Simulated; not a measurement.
# TiNaF2, PBE +U: a self-consistent calculation at fixed positions

Program: an electronic-structure code (development build), plane waves with its own PAW datasets. The cell is a known structure type with other elements put in, then strained and with its atoms displaced. It was generated, and needn't be a real material.

## Input

Lengths are in Å, energies in eV and positions fractional. Keys for the starting density, mixing and convergence are left out.

```yaml
crystal:
  lattice:
    - [1.552988, 2.637066, -0.001069]
    - [-1.558423, 2.640204, 0.006946]
    - [-1.572461, 0.887821, 6.19572]
  atoms:
    - { symbol: Ti, position: [0.001799, 0.997599, 0.003032] }
    - { symbol: Na, position: [0.478279, 0.987283, 0.516472] }
    - { symbol: F, position: [0.23116, 0.457423, 0.812152] }
    - { symbol: F, position: [0.729578, 0.572444, 0.183785] }
kpoints:
  mp_grid: { grid: [7, 7, 3], shift: [0.0, 0.0, 0.0] }
magnetization:
  spin_polarized: true
scf:
  occupations: { method: fermi_dirac }
hamiltonian:
  pseudopotentials: { kind: paw }
  xc: pbe
  hubbard:
    projectors: all-electron-ortho-atomic
    sites: [{ species: Ti, l: d, u_eff: 6.64 }]
basis:
  ecutwfc: 420
```

## Result

- Free energy: -5601.4941 eV per cell, -1400.3735 eV per atom (its zero depends on the PAW datasets)
- Energy extrapolated to zero smearing: -5601.4810 eV per cell
- Valence electrons: 35
- k-points at the start of the run: 74
- Spin: collinear
- Total spin moment of the cell: about 2.2 μB

Electrons near each atom are the smooth valence density's integral over a sphere (radii in Å: Ti 1.40, Na 1.40, F 0.96). The spheres may overlap, only waves up to 11 Å⁻¹ are summed, and the values aren't ionic charges. The spin moments are the program's own, from other spheres that don't overlap.

| Atom | Electrons | Spin moment, μB |
|---|---|---|
| Ti 1 | 11.21 | 1.34 |
| Na 2 | 8.41 | 0.01 |
| F 3 | 6.79 | 0.03 |
| F 4 | 6.79 | 0.03 |

Eigenvalues of the Hubbard occupation matrices (spin up; spin down):

- Ti 1 3d: 0.05 0.09 0.12 0.99 0.99; 0.03 0.03 0.04 0.08 0.10

Long-wave Fourier components of the smooth valence density, as its integral over the cell times exp(-iG·r), in electrons:

| h k l | d, Å | Re | Im |
|---|---|---|---|
| 0 0 1 | 6.191 | 7.35 | 0.70 |
| 0 0 2 | 3.095 | 6.56 | -1.87 |
| 0 1 1 | 2.657 | -0.12 | 0.17 |
| 1 0 0 | 2.649 | 0.30 | -0.93 |
| 1 1 0 | 2.612 | -3.08 | -1.42 |
| 1 0 -1 | 2.575 | 3.31 | 0.50 |
| 0 1 0 | 2.573 | 3.31 | 1.47 |
| 1 1 1 | 2.540 | 2.64 | 0.17 |
| 0 1 2 | 2.328 | 20.0 | -1.44 |
| 1 0 1 | 2.316 | 20.0 | 1.17 |
| 1 1 -1 | 2.292 | 17.9 | 2.07 |
| 1 0 -2 | 2.176 | -6.01 | -2.37 |
| 0 1 -1 | 2.169 | -6.00 | -0.19 |
| 1 1 2 | 2.153 | -3.83 | -0.45 |

This state isn't known to be the ground state.
